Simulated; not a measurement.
# CuF, r2SCAN0: a self-consistent calculation at fixed positions

Program: an electronic-structure code (development build), plane waves with its own PAW datasets. The cell matches entry 9008843 of the Crystallography Open Database, at 0.961 times its volume per atom.

## Input

Lengths are in Å, energies in eV and positions fractional. Keys for the starting density, mixing and convergence are left out.

```yaml
crystal:
  lattice:
    - [0.0, 2.09926776, 2.09926776]
    - [2.09926776, 0.0, 2.09926776]
    - [2.09926776, 2.09926776, 0.0]
  atoms:
    - { symbol: Cu, position: [0.0, 0.0, 0.0], spin: 1.0 }
    - { symbol: F, position: [0.25, 0.25, 0.25] }
kpoints:
  mp_grid: { grid: [5, 5, 5], shift: [0, 0, 0] }
magnetization:
  spin_polarized: true
scf:
  occupations: { method: fermi_dirac, width: 0.0213 }
hamiltonian:
  pseudopotentials: { kind: paw }
  xc: r2scan0
basis:
  ecutwfc: 500
```

## Result

The hybrid ran on the mesh above. Its free energy and density were then corrected to a 7×7×7 mesh, by adding the change that an r2SCAN run showed between the two meshes.

- Free energy: -7436.3174 eV per cell, -3718.1587 eV per atom (its zero depends on the PAW datasets)
- Valence electrons: 26
- k-points at the start of the run: 10
- Spin: collinear, with every site's spin moment under 0.01 μB

Electrons near each atom are the smooth valence density's integral over a sphere (radii in Å: Cu 1.40, F 0.96). The spheres may overlap, only waves up to 11 Å⁻¹ are summed, and the values aren't ionic charges.

| Atom | Electrons |
|---|---|
| Cu 1 | 20.09 |
| F 2 | 6.96 |

Long-wave Fourier components of the smooth valence density, as its integral over the cell times exp(-iG·r), in electrons:

| h k l | d, Å | Re | Im |
|---|---|---|---|
| 0 0 1 | 2.424 | 13.2 | -4.76 |
| 0 1 0 | 2.424 | 13.2 | -4.76 |
| 1 0 0 | 2.424 | 13.2 | -4.76 |
| 1 1 1 | 2.424 | 13.2 | 4.76 |
| 0 1 1 | 2.099 | 7.80 | 0.00 |
| 1 0 1 | 2.099 | 7.80 | 0.00 |
| 1 1 0 | 2.099 | 7.80 | 0.00 |
| 0 1 -1 | 1.484 | 11.3 | 0.00 |
| 1 0 -1 | 1.484 | 11.3 | 0.00 |
| 1 1 2 | 1.484 | 11.3 | 0.00 |
| 1 2 1 | 1.484 | 11.3 | 0.00 |
| 1 -1 0 | 1.484 | 11.3 | 0.00 |
| 2 1 1 | 1.484 | 11.3 | 0.00 |
| 1 1 -1 | 1.266 | 6.94 | -1.93 |

This state isn't known to be the ground state.
